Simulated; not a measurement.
# F8Zn2Sr2, a composed functional: a self-consistent calculation at fixed positions

Program: an electronic-structure code (development build), plane waves with its own PAW datasets. The cell is strained, with displaced atoms. It was generated, and needn't be a real material.

## Input

Lengths are in Å, energies in eV and positions fractional. Keys for the starting density, mixing and convergence are left out.

```yaml
crystal:
  lattice:
    - [0.054379, 5.581761, -0.203103]
    - [5.431086, 0.054379, -0.001974]
    - [2.744845, 3.035358, -5.65122]
  atoms:
    - { symbol: F, position: [0.239307, 0.325901, 0.830836] }
    - { symbol: F, position: [0.068088, 0.17852, 0.341129] }
    - { symbol: F, position: [0.938034, 0.851572, 0.843486] }
    - { symbol: F, position: [0.582433, 0.46396, 0.349892] }
    - { symbol: F, position: [0.517704, 0.923308, 0.655422] }
    - { symbol: F, position: [0.675854, 0.069641, 0.168459] }
    - { symbol: F, position: [0.819164, 0.413164, 0.653759] }
    - { symbol: F, position: [0.156725, 0.770201, 0.16774] }
    - { symbol: Zn, position: [0.999374, 0.999804, 0.990983] }
    - { symbol: Zn, position: [0.756549, 0.246217, 0.49472] }
    - { symbol: Sr, position: [0.501454, 0.492709, 0.001917] }
    - { symbol: Sr, position: [0.254167, 0.754797, 0.495705] }
kpoints:
  mp_grid: { grid: [4, 4, 3], shift: [0.5, 0.5, 0.5] }
magnetization:
  spin_polarized: false
scf:
  occupations: { method: fermi_dirac }
  lower_state_search: "off"
hamiltonian:
  pseudopotentials: { kind: paw }
  xc: { exchange: r2scan, correlation: pbesol }
basis:
  ecutwfc: 500
```

## Result

- Free energy: -20291.4520 eV per cell, -1690.9543 eV per atom (its zero depends on the PAW datasets)
- Energy extrapolated to zero smearing: -20291.4520 eV per cell
- Valence electrons: 100
- k-points at the start of the run: 24
- Spin: not polarised

Electrons near each atom are the smooth valence density's integral over a sphere (radii in Å: F 0.96, Zn 1.40, Sr 1.40). The spheres may overlap, only waves up to 11 Å⁻¹ are summed, and the values aren't ionic charges.

| Atom | Electrons |
|---|---|
| F 1 | 6.80 |
| F 2 | 6.87 |
| F 3 | 6.87 |
| F 4 | 6.80 |
| F 5 | 6.81 |
| F 6 | 6.83 |
| F 7 | 6.80 |
| F 8 | 6.78 |
| Zn 9 | 13.05 |
| Zn 10 | 13.12 |
| Sr 11 | 7.99 |
| Sr 12 | 8.02 |

Long-wave Fourier components of the smooth valence density, as the integral over the cell of the density times exp(-iG·r), in electrons:

| h k l | d, Å | Re | Im |
|---|---|---|---|
| 0 0 1 | 5.537 | -1.59 | -0.27 |
| 1 0 1 | 5.133 | 7.95 | -6.87 |
| 0 1 0 | 4.876 | 7.85 | -7.96 |
| 0 1 1 | 4.875 | 6.75 | 7.35 |
| 1 0 0 | 4.831 | 7.01 | 6.71 |
| 1 1 1 | 3.927 | 0.95 | 1.32 |
| 1 -1 0 | 3.850 | 0.07 | -0.17 |
| 1 1 2 | 3.286 | 27.0 | 1.82 |
| 1 -1 1 | 3.242 | 28.4 | 1.16 |
| 1 0 2 | 3.190 | 9.70 | 12.5 |
| 1 1 0 | 3.126 | 28.9 | 0.73 |
| 1 -1 -1 | 3.086 | 28.2 | -2.68 |
| 0 1 -1 | 3.053 | 10.4 | 10.2 |
| 0 1 2 | 3.052 | 10.2 | -8.13 |

This state isn't known to be the ground state.
